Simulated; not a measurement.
# Nb2Ga4La2, a composed functional: a self-consistent calculation at fixed positions

Program: an electronic-structure code (development build), plane waves with its own PAW datasets. The cell is a known structure type with other elements put in, then strained and with its atoms displaced. It was generated, and needn't be a real material.

## Input

Lengths are in Å, energies in eV and positions fractional. Keys for the starting density, mixing and convergence are left out.

```yaml
crystal:
  lattice:
    - [4.463879, -0.000409, -0.022321]
    - [2.232797, -8.711354, -0.086217]
    - [0.022007, -0.035323, -4.268872]
  atoms:
    - { symbol: Nb, position: [0.419449, 0.150073, 0.521946] }
    - { symbol: Nb, position: [0.58263, 0.849666, 0.503933] }
    - { symbol: Ga, position: [0.988066, 0.010729, 0.508774] }
    - { symbol: La, position: [0.170848, 0.727406, 0.013583] }
    - { symbol: La, position: [0.883176, 0.282697, 0.998684] }
    - { symbol: Ga, position: [0.332033, 0.444096, 0.506681] }
    - { symbol: Ga, position: [0.728713, 0.566942, 0.537097] }
    - { symbol: Ga, position: [0.490156, 0.007943, 0.00665] }
kpoints:
  mp_grid: { grid: [3, 1, 3], shift: [0, 0, 0] }
magnetization:
  spin_polarized: false
scf:
  occupations: { method: fermi_dirac }
hamiltonian:
  pseudopotentials: { kind: paw }
  xc:
    exchange: pbe
    correlation: pbe
    exx: { coeff: 0.246, omega: 0.282 }
basis:
  ecutwfc: 420
```

## Result

The hybrid ran on the mesh above. Its free energy and density were then corrected to a 4×2×4 mesh, by adding the change that a PBE run showed between the two meshes.

- Free energy: -36751.4904 eV per cell, -4593.9363 eV per atom (its zero depends on the PAW datasets)
- Valence electrons: 100
- k-points at the start of the run: 5
- Spin: not polarised

Electrons near each atom are the smooth valence density's integral over a sphere (radii in Å: Nb 1.40, Ga 1.40, La 1.40). The spheres may overlap, only waves up to 11 Å⁻¹ are summed, and the values aren't ionic charges.

| Atom | Electrons |
|---|---|
| Nb 1 | 11.78 |
| Nb 2 | 11.70 |
| Ga 3 | 12.50 |
| La 4 | 8.25 |
| La 5 | 8.25 |
| Ga 6 | 12.26 |
| Ga 7 | 12.33 |
| Ga 8 | 12.68 |

Long-wave Fourier components of the smooth valence density, as its integral over the cell times exp(-iG·r), in electrons:

| h k l | d, Å | Re | Im |
|---|---|---|---|
| 0 1 0 | 8.710 | 12.5 | -0.54 |
| 0 2 0 | 4.355 | 18.7 | -2.84 |
| 1 1 0 | 4.324 | -9.90 | -1.38 |
| 1 0 0 | 4.324 | -15.3 | 0.21 |
| 0 0 1 | 4.268 | -26.8 | 4.09 |
| 0 1 1 | 3.859 | 7.18 | -1.94 |
| 0 1 -1 | 3.808 | 6.17 | 1.15 |
| 1 2 0 | 3.539 | -3.40 | -0.46 |
| 1 -1 0 | 3.539 | 1.92 | -0.51 |
| 0 2 1 | 3.074 | -14.5 | 3.33 |
| 1 1 1 | 3.059 | 1.95 | -2.76 |
| 1 0 1 | 3.046 | 2.42 | -3.82 |
| 1 0 -1 | 3.029 | 5.89 | -2.39 |
| 0 2 -1 | 3.023 | -18.3 | -0.29 |

This state isn't known to be the ground state.
